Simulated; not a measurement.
# YV2H8K3, revPBE: a self-consistent calculation at fixed positions

Program: an electronic-structure code (development build), plane waves with its own PAW datasets. The cell is a known structure type with other elements put in, then strained and with its atoms displaced. It was generated, and needn't be a real material.

## Input

Lengths are in Å, energies in eV and positions fractional. Keys for the starting density, mixing and convergence are left out.

```yaml
crystal:
  lattice:
    - [5.719993, 0.004088, -0.00221]
    - [-2.856456, 4.956017, -0.001868]
    - [-0.002863, -0.004448, 7.421221]
  atoms:
    - { symbol: "Y", position: [0.000981, 0.002552, 0.519698] }
    - { symbol: V, position: [0.661716, 0.338891, 0.759187] }
    - { symbol: V, position: [0.306443, 0.668123, 0.260122] }
    - { symbol: H, position: [0.659909, 0.342444, 0.955115] }
    - { symbol: H, position: [0.318305, 0.643179, 0.022917] }
    - { symbol: H, position: [0.366135, 0.199746, 0.662368] }
    - { symbol: H, position: [0.861981, 0.199101, 0.672544] }
    - { symbol: H, position: [0.843921, 0.658286, 0.681779] }
    - { symbol: H, position: [0.186416, 0.379074, 0.338437] }
    - { symbol: H, position: [0.157038, 0.836106, 0.319005] }
    - { symbol: H, position: [0.646298, 0.847369, 0.335102] }
    - { symbol: K, position: [0.704668, 0.359972, 0.289087] }
    - { symbol: K, position: [0.318262, 0.648026, 0.702615] }
    - { symbol: K, position: [0.991669, 0.980251, 0.996266] }
kpoints:
  mp_grid: { grid: [4, 4, 3], shift: [0.0, 0.0, 0.0] }
magnetization:
  spin_polarized: false
scf:
  occupations: { method: methfessel_paxton, width: 0.0298 }
  lower_state_search: "off"
hamiltonian:
  pseudopotentials: { kind: paw }
  xc: revpbe
basis:
  ecutwfc: 420
```

## Result

- Free energy: -14430.6104 eV per cell, -1030.7579 eV per atom (its zero depends on the PAW datasets)
- Energy extrapolated to zero smearing: -14430.6104 eV per cell
- Valence electrons: 72
- k-points at the start of the run: 26
- Spin: not polarised

Electrons near each atom are the smooth valence density's integral over a sphere (radii in Å: Y 1.40, V 1.40, H 0.66, K 1.40). The spheres may overlap, only waves up to 11 Å⁻¹ are summed, and the values aren't ionic charges.

| Atom | Electrons |
|---|---|
| Y 1 | 8.90 |
| V 2 | 12.46 |
| V 3 | 12.35 |
| H 4 | 0.80 |
| H 5 | 0.67 |
| H 6 | 0.75 |
| H 7 | 0.72 |
| H 8 | 0.73 |
| H 9 | 0.76 |
| H 10 | 0.74 |
| H 11 | 0.69 |
| K 12 | 7.90 |
| K 13 | 7.92 |
| K 14 | 7.85 |

Long-wave Fourier components of the smooth valence density, as its integral over the cell times exp(-iG·r), in electrons:

| h k l | d, Å | Re | Im |
|---|---|---|---|
| 0 0 1 | 7.421 | -6.70 | 1.41 |
| 0 1 0 | 4.958 | -5.54 | 1.08 |
| 1 0 0 | 4.958 | 0.48 | -0.47 |
| 1 -1 0 | 4.952 | -4.42 | -1.49 |
| 0 1 -1 | 4.125 | -9.27 | -0.92 |
| 1 0 -1 | 4.125 | 7.68 | 3.15 |
| 0 1 1 | 4.120 | 9.72 | 0.28 |
| 1 0 1 | 4.120 | -8.85 | 0.23 |
| 1 -1 -1 | 4.119 | -7.73 | -5.69 |
| 1 -1 1 | 4.119 | 8.22 | 1.69 |
| 0 0 2 | 3.711 | -17.8 | 0.71 |
| 1 0 -2 | 2.973 | 23.0 | 1.89 |
| 0 1 -2 | 2.973 | 19.5 | 2.18 |
| 1 -1 -2 | 2.970 | 18.8 | 3.28 |

This state isn't known to be the ground state.
